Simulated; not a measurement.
# Be3Si6, PBE: a self-consistent calculation at fixed positions

Program: an electronic-structure code (development build), plane waves with its own PAW datasets. The cell is a known structure type with other elements put in, at an estimated volume. It was generated, and needn't be a real material.

## Input

Lengths are in Å, energies in eV and positions fractional. Keys for the starting density, mixing and convergence are left out.

```yaml
crystal:
  lattice:
    - [4.283663, 0.0, 0.0]
    - [-2.141832, 3.709761, 0.0]
    - [0.0, 0.0, 6.15753]
  atoms:
    - { symbol: Be, position: [0.5, 0.5, 0.16667] }
    - { symbol: Be, position: [0.0, 0.5, 0.83333] }
    - { symbol: Be, position: [0.5, 0.0, 0.5] }
    - { symbol: Si, position: [0.16559, 0.33118, 0.5] }
    - { symbol: Si, position: [0.83441, 0.16559, 0.16667] }
    - { symbol: Si, position: [0.66882, 0.83441, 0.83333] }
    - { symbol: Si, position: [0.83441, 0.66882, 0.5] }
    - { symbol: Si, position: [0.16559, 0.83441, 0.16667] }
    - { symbol: Si, position: [0.33118, 0.16559, 0.83333] }
kpoints:
  mp_grid: { grid: [5, 5, 3], shift: [0.0, 0.0, 0.5] }
magnetization:
  spin_polarized: false
scf:
  occupations: { method: fermi_dirac, width: 0.0135 }
  lower_state_search: "off"
hamiltonian:
  pseudopotentials: { kind: paw }
  xc: pbe
basis:
  ecutwfc: 420
```

## Result

- Free energy: -4088.2438 eV per cell, -454.2493 eV per atom (its zero depends on the PAW datasets)
- Energy extrapolated to zero smearing: -4088.2420 eV per cell
- Valence electrons: 30
- k-points at the start of the run: 10
- Spin: not polarised

Electrons near each atom are the smooth valence density's integral over a sphere (radii in Å: Be 1.31, Si 1.40). The spheres may overlap, only waves up to 11 Å⁻¹ are summed, and the values aren't ionic charges.

| Atom | Electrons |
|---|---|
| Be 1 | 2.32 |
| Be 2 | 2.32 |
| Be 3 | 2.32 |
| Si 4 | 3.93 |
| Si 5 | 3.93 |
| Si 6 | 3.93 |
| Si 7 | 3.93 |
| Si 8 | 3.93 |
| Si 9 | 3.93 |

Long-wave Fourier components of the smooth valence density, as its integral over the cell times exp(-iG·r), in electrons:

| h k l | d, Å | Re | Im |
|---|---|---|---|
| 0 1 0 | 3.710 | 0.94 | 0.00 |
| 1 0 0 | 3.710 | 0.94 | 0.00 |
| 1 -1 0 | 3.710 | 0.94 | 0.00 |
| 0 1 1 | 3.178 | 1.16 | 0.00 |
| 0 1 -1 | 3.178 | 1.16 | 0.00 |
| 1 0 1 | 3.178 | -0.58 | -1.01 |
| 1 0 -1 | 3.178 | -0.58 | 1.01 |
| 1 -1 1 | 3.178 | -0.58 | 1.01 |
| 1 -1 -1 | 3.178 | -0.58 | -1.01 |
| 0 1 2 | 2.369 | -0.30 | 0.00 |
| 0 1 -2 | 2.369 | -0.30 | 0.00 |
| 1 0 2 | 2.369 | 0.15 | -0.26 |
| 1 0 -2 | 2.369 | 0.15 | 0.26 |
| 1 -1 2 | 2.369 | 0.15 | 0.26 |

This state isn't known to be the ground state.
